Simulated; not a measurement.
# HgY, a composed functional: a self-consistent calculation at fixed positions

Program: an electronic-structure code (development build), plane waves with its own PAW datasets. The cell is a known structure type with other elements put in, then strained and with its atoms displaced. It was generated, and needn't be a real material.

## Input

Lengths are in Å, energies in eV and positions fractional. Keys for the starting density, mixing and convergence are left out.

```yaml
crystal:
  lattice:
    - [3.304373, -0.018797, 0.01569]
    - [-0.018797, 3.376737, 0.015115]
    - [0.021071, 0.020299, 4.463433]
  atoms:
    - { symbol: Hg, position: [0.061579, 0.974446, 0.007109] }
    - { symbol: "Y", position: [0.337705, 0.531318, 0.474824] }
kpoints:
  mp_grid: { grid: [4, 4, 3], shift: [0, 0, 0] }
magnetization:
  spin_polarized: false
scf:
  occupations: { method: fermi_dirac }
hamiltonian:
  pseudopotentials: { kind: paw }
  xc:
    exchange: pbe
    correlation: pbe
    exx: [{ coeff: 0.351, omega: 0.471 }, { coeff: 0.123 }]
basis:
  ecutwfc: 420
```

## Result

The hybrid ran on the mesh above. Its free energy and density were then corrected to a 5×5×4 mesh, by adding the change that a PBE run showed between the two meshes.

- Free energy: -17668.6804 eV per cell, -8834.3402 eV per atom (its zero depends on the PAW datasets)
- Valence electrons: 31
- k-points at the start of the run: 26
- Spin: not polarised

Electrons near each atom are the smooth valence density's integral over a sphere (radii in Å: Hg 1.40, Y 1.40). The spheres may overlap, only waves up to 11 Å⁻¹ are summed, and the values aren't ionic charges.

| Atom | Electrons |
|---|---|
| Hg 1 | 18.77 |
| Y 2 | 8.92 |

Long-wave Fourier components of the smooth valence density, as its integral over the cell times exp(-iG·r), in electrons:

| h k l | d, Å | Re | Im |
|---|---|---|---|
| 0 0 1 | 4.463 | 8.57 | -1.91 |
| 0 1 0 | 3.377 | 7.85 | 3.36 |
| 1 0 0 | 3.304 | 9.54 | -10.0 |
| 0 1 1 | 2.705 | 15.8 | 1.13 |
| 0 1 -1 | 2.681 | 15.2 | 0.74 |
| 1 0 1 | 2.668 | 11.8 | -0.60 |
| 1 0 -1 | 2.643 | 13.3 | -0.35 |
| 1 -1 0 | 2.375 | 9.73 | -1.52 |
| 1 1 0 | 2.348 | 12.1 | 0.62 |
| 0 0 2 | 2.232 | 12.3 | 0.28 |
| 1 -1 1 | 2.097 | 6.19 | -7.79 |
| 1 -1 -1 | 2.096 | 5.64 | -6.79 |
| 1 1 1 | 2.090 | 6.15 | -4.86 |
| 1 1 -1 | 2.067 | 5.51 | -3.39 |

This state isn't known to be the ground state.
